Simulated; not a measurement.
# AgCd2Au, a composed functional: a self-consistent calculation at fixed positions

Program: an electronic-structure code (development build), plane waves with its own PAW datasets. The cell is a slab in vacuum. It was generated, and needn't be a real material.

## Input

Lengths are in Å, energies in eV and positions fractional. Keys for the starting density, mixing and convergence are left out.

```yaml
crystal:
  lattice:
    - [4.774167, 0.0, 0.0]
    - [2.383043, 4.132946, 0.0]
    - [0.0, 0.0, 19.93767203]
  atoms:
    - { symbol: Ag, position: [0.127561, 0.115718, 0.4729809] }
    - { symbol: Cd, position: [0.490072, 0.440753, 0.52959286] }
    - { symbol: Cd, position: [0.769297, 0.796179, 0.42632861] }
    - { symbol: Au, position: [0.799692, 0.789886, 0.57367139] }
kpoints:
  mp_grid: { grid: [4, 4, 1], shift: [0.5, 0.0, 0.0] }
magnetization:
  spin_polarized: false
scf:
  occupations: { method: fermi_dirac, width: 0.0326 }
  lower_state_search: "off"
hamiltonian:
  pseudopotentials: { kind: paw }
  xc:
    exchange: { pbe: { weight: 1.0, kappa: 0.873, mu: 0.1279 } }
    correlation: { pbe: { weight: 1.0, beta: 0.0365 } }
efield:
  axis: 3
  dipole_correction: true
basis:
  ecutwfc: 420
```

## Result

- Free energy: -36941.2976 eV per cell, -9235.3244 eV per atom (its zero depends on the PAW datasets)
- Energy extrapolated to zero smearing: -36941.2919 eV per cell
- Valence electrons: 78
- k-points at the start of the run: 8
- Spin: not polarised

Electrons near each atom are the smooth valence density's integral over a sphere (radii in Å: Ag 1.40, Cd 1.40, Au 1.40). The spheres may overlap, only waves up to 11 Å⁻¹ are summed, and the values aren't ionic charges.

| Atom | Electrons |
|---|---|
| Ag 1 | 17.96 |
| Cd 2 | 18.65 |
| Cd 3 | 18.65 |
| Au 4 | 17.71 |

Long-wave Fourier components of the smooth valence density, as the integral over the cell of the density times exp(-iG·r), in electrons:

| h k l | d, Å | Re | Im |
|---|---|---|---|
| 0 0 1 | 19.938 | -72.5 | 0.05 |
| 0 0 2 | 9.969 | 57.4 | -0.07 |
| 0 0 3 | 6.646 | -36.9 | 0.08 |
| 0 0 4 | 4.984 | 16.0 | -0.15 |
| 1 0 0 | 4.136 | 1.06 | 17.8 |
| 0 1 0 | 4.133 | 4.68 | 13.5 |
| 1 1 0 | 4.132 | -11.9 | 5.71 |
| 1 0 1 | 4.050 | -1.26 | -18.3 |
| 1 0 -1 | 4.050 | 0.29 | -11.2 |
| 0 1 1 | 4.047 | -3.98 | -15.6 |
| 0 1 -1 | 4.047 | -3.76 | -5.58 |
| 1 1 1 | 4.046 | 4.84 | -0.75 |
| 1 1 -1 | 4.046 | 13.6 | -7.83 |
| 0 0 5 | 3.987 | 1.07 | 0.39 |

This state isn't known to be the ground state.
